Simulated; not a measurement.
# MnSb2O6, PBE: a self-consistent calculation at fixed positions

Program: an electronic-structure code (development build), plane waves with its own PAW datasets. The cell is strained, with displaced atoms. It was generated, and needn't be a real material.

## Input

Lengths are in Å, energies in eV and positions fractional. Keys for the starting density, mixing and convergence are left out.

```yaml
crystal:
  lattice:
    - [5.281032, 0.058272, -0.034482]
    - [-2.590046, 4.653345, -0.020107]
    - [-0.030881, -0.038622, 4.789394]
  atoms:
    - { symbol: Mn, position: [0.994384, 0.988738, 0.003083] }
    - { symbol: Sb, position: [0.349589, 0.673531, 0.493561] }
    - { symbol: Sb, position: [0.654768, 0.32298, 0.508151] }
    - { symbol: O, position: [0.36346, 0.001848, 0.277031] }
    - { symbol: O, position: [0.00083, 0.357193, 0.270886] }
    - { symbol: O, position: [0.636067, 0.642689, 0.245403] }
    - { symbol: O, position: [0.992855, 0.640766, 0.755242] }
    - { symbol: O, position: [0.624167, 0.972924, 0.728998] }
    - { symbol: O, position: [0.356263, 0.364577, 0.742813] }
kpoints:
  mp_grid: { grid: [4, 4, 4], shift: [0.0, 0.0, 0.0] }
magnetization:
  spin_polarized: false
scf:
  occupations: { method: fermi_dirac }
hamiltonian:
  pseudopotentials: { kind: paw }
  xc: pbe
basis:
  ecutwfc: 420
```

## Result

- Free energy: -20265.9035 eV per cell, -2251.7671 eV per atom (its zero depends on the PAW datasets)
- Energy extrapolated to zero smearing: -20265.7638 eV per cell
- Valence electrons: 81
- k-points at the start of the run: 36
- Spin: not polarised

Electrons near each atom are the smooth valence density's integral over a sphere (radii in Å: Mn 1.40, Sb 1.40, O 0.95). The spheres may overlap, only waves up to 11 Å⁻¹ are summed, and the values aren't ionic charges.

| Atom | Electrons |
|---|---|
| Mn 1 | 13.84 |
| Sb 2 | 13.74 |
| Sb 3 | 13.49 |
| O 4 | 5.72 |
| O 5 | 5.63 |
| O 6 | 5.65 |
| O 7 | 5.59 |
| O 8 | 5.73 |
| O 9 | 5.66 |

Long-wave Fourier components of the smooth valence density, as its integral over the cell times exp(-iG·r), in electrons:

| h k l | d, Å | Re | Im |
|---|---|---|---|
| 0 0 1 | 4.789 | -12.6 | -0.04 |
| 0 1 0 | 4.681 | -0.86 | 1.75 |
| 1 0 0 | 4.642 | -4.00 | 0.39 |
| 1 -1 0 | 4.557 | -0.57 | 0.50 |
| 0 1 -1 | 3.374 | 18.5 | 2.19 |
| 1 0 -1 | 3.365 | 22.7 | 1.04 |
| 0 1 1 | 3.321 | 18.0 | 1.13 |
| 1 -1 -1 | 3.307 | 19.8 | -1.20 |
| 1 0 1 | 3.302 | 21.5 | 0.35 |
| 1 -1 1 | 3.296 | 21.4 | -1.03 |
| 1 1 0 | 2.712 | 12.4 | 0.09 |
| 1 -2 0 | 2.661 | 13.7 | -1.43 |
| 2 -1 0 | 2.640 | 13.8 | -1.12 |
| 0 0 2 | 2.394 | 1.67 | 0.42 |

This state isn't known to be the ground state.
